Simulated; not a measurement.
# As4KClO6, a composed functional: a self-consistent calculation at fixed positions

Program: an electronic-structure code (development build), plane waves with its own PAW datasets. The cell is a slab in vacuum. It was generated, and needn't be a real material.

## Input

Lengths are in Å, energies in eV and positions fractional. Keys for the starting density, mixing and convergence are left out.

```yaml
crystal:
  lattice:
    - [5.351382, 0.0, 0.0]
    - [-2.492782, 4.715269, 0.0]
    - [0.0, 0.0, 24.22767409]
  atoms:
    - { symbol: As, position: [0.362594, 0.669509, 0.57048406] }
    - { symbol: As, position: [0.704565, 0.340467, 0.57144816] }
    - { symbol: As, position: [0.341959, 0.663048, 0.35103439] }
    - { symbol: As, position: [0.652606, 0.325853, 0.35083847] }
    - { symbol: K, position: [0.015485, 0.000259, 0.46070954] }
    - { symbol: Cl, position: [0.03293, 0.996508, 0.64916154] }
    - { symbol: O, position: [0.534326, 0.508303, 0.53071649] }
    - { symbol: O, position: [0.038879, 0.505629, 0.53004134] }
    - { symbol: O, position: [0.527113, 0.997112, 0.52810116] }
    - { symbol: O, position: [0.502908, 0.500694, 0.39129388] }
    - { symbol: O, position: [0.509476, 0.998313, 0.39312693] }
    - { symbol: O, position: [0.026378, 0.504762, 0.39068779] }
kpoints:
  mp_grid: { grid: [4, 4, 1], shift: [0.5, 0.5, 0.0] }
magnetization:
  spin_polarized: false
scf:
  occupations: { method: fermi_dirac }
  lower_state_search: "off"
hamiltonian:
  pseudopotentials: { kind: paw }
  xc:
    exchange: { pbe: { weight: 1.0, kappa: 0.596, mu: 0.2785 } }
    correlation: { pbe: { weight: 1.0, beta: 0.0862 } }
efield:
  axis: 3
  dipole_correction: true
  amplitude: -0.177
basis:
  ecutwfc: 420
```

## Result

- Free energy: -25543.4173 eV per cell, -2128.6181 eV per atom (its zero depends on the PAW datasets)
- Energy extrapolated to zero smearing: -25543.3336 eV per cell
- Valence electrons: 112
- k-points at the start of the run: 8
- Spin: not polarised

Electrons near each atom are the smooth valence density's integral over a sphere (radii in Å: As 1.40, K 1.40, Cl 1.28, O 0.95). The spheres may overlap, only waves up to 11 Å⁻¹ are summed, and the values aren't ionic charges.

| Atom | Electrons |
|---|---|
| As 1 | 14.85 |
| As 2 | 14.50 |
| As 3 | 15.06 |
| As 4 | 14.65 |
| K 5 | 7.77 |
| Cl 6 | 6.04 |
| O 7 | 5.76 |
| O 8 | 5.73 |
| O 9 | 5.68 |
| O 10 | 5.79 |
| O 11 | 5.68 |
| O 12 | 5.68 |

Long-wave Fourier components of the smooth valence density, as its integral over the cell times exp(-iG·r), in electrons:

| h k l | d, Å | Re | Im |
|---|---|---|---|
| 0 0 1 | 24.228 | -88.7 | -15.5 |
| 0 0 2 | 12.114 | 35.3 | 13.5 |
| 0 0 3 | 8.076 | 13.0 | 8.24 |
| 0 0 4 | 6.057 | -30.8 | -35.4 |
| 0 0 5 | 4.846 | 19.4 | 49.1 |
| 1 0 0 | 4.731 | -23.9 | 0.68 |
| 0 1 0 | 4.715 | -23.1 | 0.92 |
| 1 0 1 | 4.643 | 17.2 | 10.1 |
| 1 0 -1 | 4.643 | 19.2 | -12.2 |
| 0 1 1 | 4.628 | 17.3 | 8.33 |
| 0 1 -1 | 4.628 | 18.4 | -10.3 |
| 1 -1 0 | 4.576 | -21.8 | 2.86 |
| 1 -1 1 | 4.497 | 17.6 | 5.58 |
| 1 -1 -1 | 4.497 | 16.6 | -11.3 |

This state isn't known to be the ground state.
